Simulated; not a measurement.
# AgCd2, PBE: a self-consistent calculation at fixed positions

Program: an electronic-structure code (development build), plane waves with its own PAW datasets. The cell is a crystal's, with a point defect. It was generated, and needn't be a real material.

## Input

Lengths are in Å, energies in eV and positions fractional. Keys for the starting density, mixing and convergence are left out.

```yaml
crystal:
  lattice:
    - [-0.004477, 3.407862, 3.416858]
    - [3.485004, -0.042246, 3.454627]
    - [3.452097, 3.412724, -0.009339]
  atoms:
    - { symbol: Ag, position: [0.990876, 0.99792, 0.997116] }
    - { symbol: Cd, position: [0.245605, 0.247729, 0.233347] }
    - { symbol: Cd, position: [0.749374, 0.747564, 0.750549] }
kpoints:
  mp_grid: { grid: [5, 5, 5], shift: [0.0, 0.5, 0.5] }
magnetization:
  spin_polarized: false
scf:
  occupations: { method: fermi_dirac }
  lower_state_search: "off"
hamiltonian:
  pseudopotentials: { kind: paw }
  xc: pbe
basis:
  ecutwfc: 420
```

## Result

- Free energy: -24099.2486 eV per cell, -8033.0829 eV per atom (its zero depends on the PAW datasets)
- Energy extrapolated to zero smearing: -24099.2314 eV per cell
- Valence electrons: 59
- k-points at the start of the run: 63
- Spin: not polarised

Electrons near each atom are the smooth valence density's integral over a sphere (radii in Å: Ag 1.40, Cd 1.40). The spheres may overlap, only waves up to 11 Å⁻¹ are summed, and the values aren't ionic charges.

| Atom | Electrons |
|---|---|
| Ag 1 | 17.99 |
| Cd 2 | 18.61 |
| Cd 3 | 18.61 |

Long-wave Fourier components of the smooth valence density, as its integral over the cell times exp(-iG·r), in electrons:

| h k l | d, Å | Re | Im |
|---|---|---|---|
| 0 1 0 | 4.024 | 14.9 | 0.20 |
| 0 0 1 | 3.974 | 16.5 | 0.35 |
| 1 0 0 | 3.966 | 15.2 | 0.86 |
| 1 1 1 | 3.959 | 12.7 | 1.15 |
| 0 1 1 | 3.470 | -15.4 | -1.48 |
| 1 1 0 | 3.440 | -15.4 | 0.08 |
| 1 0 1 | 3.431 | -15.3 | -0.89 |
| 1 2 1 | 2.453 | 33.3 | 3.27 |
| 1 -1 0 | 2.453 | 33.5 | 0.49 |
| 0 1 -1 | 2.446 | 33.4 | -0.87 |
| 1 0 -1 | 2.433 | 33.3 | -0.38 |
| 1 1 2 | 2.427 | 32.8 | 4.08 |
| 2 1 1 | 2.413 | 32.8 | 3.70 |
| 0 2 1 | 2.103 | 7.85 | 0.31 |

This state isn't known to be the ground state.
